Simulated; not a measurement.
# Lu4Si2As4, PBE with spin-orbit coupling: a self-consistent calculation at fixed positions

Program: an electronic-structure code (development build), plane waves with its own PAW datasets. The cell is a known structure type with other elements put in, then strained and with its atoms displaced. It was generated, and needn't be a real material.

## Input

Lengths are in Å, energies in eV and positions fractional. Keys for the starting density, mixing and convergence are left out.

```yaml
crystal:
  lattice:
    - [-0.20633, -0.081364, 5.687029]
    - [6.287306, -3.28569, 2.659691]
    - [6.720141, 3.71725, -3.123289]
  atoms:
    - { symbol: Lu, position: [0.356677, 0.017532, 0.68865] }
    - { symbol: Lu, position: [0.648186, 0.997551, 0.290956] }
    - { symbol: Lu, position: [0.174948, 0.673467, 0.009379] }
    - { symbol: Lu, position: [0.828549, 0.316535, 0.979391] }
    - { symbol: Si, position: [0.258629, 0.497589, 0.497798] }
    - { symbol: Si, position: [0.729238, 0.527735, 0.504496] }
    - { symbol: As, position: [0.344609, 0.747504, 0.438216] }
    - { symbol: As, position: [0.655064, 0.258486, 0.550227] }
    - { symbol: As, position: [0.14723, 0.451571, 0.740066] }
    - { symbol: As, position: [0.872108, 0.553584, 0.251238] }
kpoints:
  mp_grid: { grid: [4, 3, 3], shift: [0.0, 0.5, 0.5] }
magnetization:
  noncollinear: true
  spin_orbit: true
scf:
  occupations: { method: fermi_dirac }
hamiltonian:
  pseudopotentials: { kind: paw_fr }
  xc: pbe
basis:
  ecutwfc: 420
```

## Result

- Free energy: -79690.5163 eV per cell, -7969.0516 eV per atom (its zero depends on the PAW datasets)
- Energy extrapolated to zero smearing: -79690.3746 eV per cell
- Valence electrons: 168
- k-points at the start of the run: 19
- Spin: spinor wavefunctions, with every site's spin moment under 0.01 μB

Electrons near each atom are the smooth valence density's integral over a sphere (radii in Å: Lu 1.40, Si 1.40, As 1.40). The spheres may overlap, only waves up to 11 Å⁻¹ are summed, and the values aren't ionic charges.

| Atom | Electrons |
|---|---|
| Lu 1 | 22.65 |
| Lu 2 | 22.66 |
| Lu 3 | 22.64 |
| Lu 4 | 22.65 |
| Si 5 | 4.68 |
| Si 6 | 4.68 |
| As 7 | 14.77 |
| As 8 | 14.51 |
| As 9 | 14.47 |
| As 10 | 14.35 |

Long-wave Fourier components of the smooth valence density, as its integral over the cell times exp(-iG·r), in electrons:

| h k l | d, Å | Re | Im |
|---|---|---|---|
| 0 1 1 | 6.481 | -1.49 | -1.48 |
| 0 0 1 | 6.266 | -1.75 | -0.26 |
| 0 1 0 | 5.940 | -7.11 | -1.83 |
| 1 0 -1 | 5.338 | 0.87 | 1.92 |
| 1 1 0 | 5.069 | -2.81 | 3.58 |
| 1 1 -1 | 4.439 | -1.13 | 1.72 |
| 1 0 0 | 4.333 | -4.14 | -0.78 |
| 1 0 -2 | 3.839 | 24.3 | -4.14 |
| 0 1 2 | 3.774 | -39.7 | -3.28 |
| 1 -1 -1 | 3.625 | -27.2 | 1.80 |
| 1 1 1 | 3.580 | 26.8 | 1.60 |
| 0 2 1 | 3.562 | -29.7 | -1.72 |
| 1 -1 -2 | 3.561 | 1.34 | 0.42 |
| 1 2 0 | 3.508 | -29.3 | -1.49 |

This state isn't known to be the ground state.
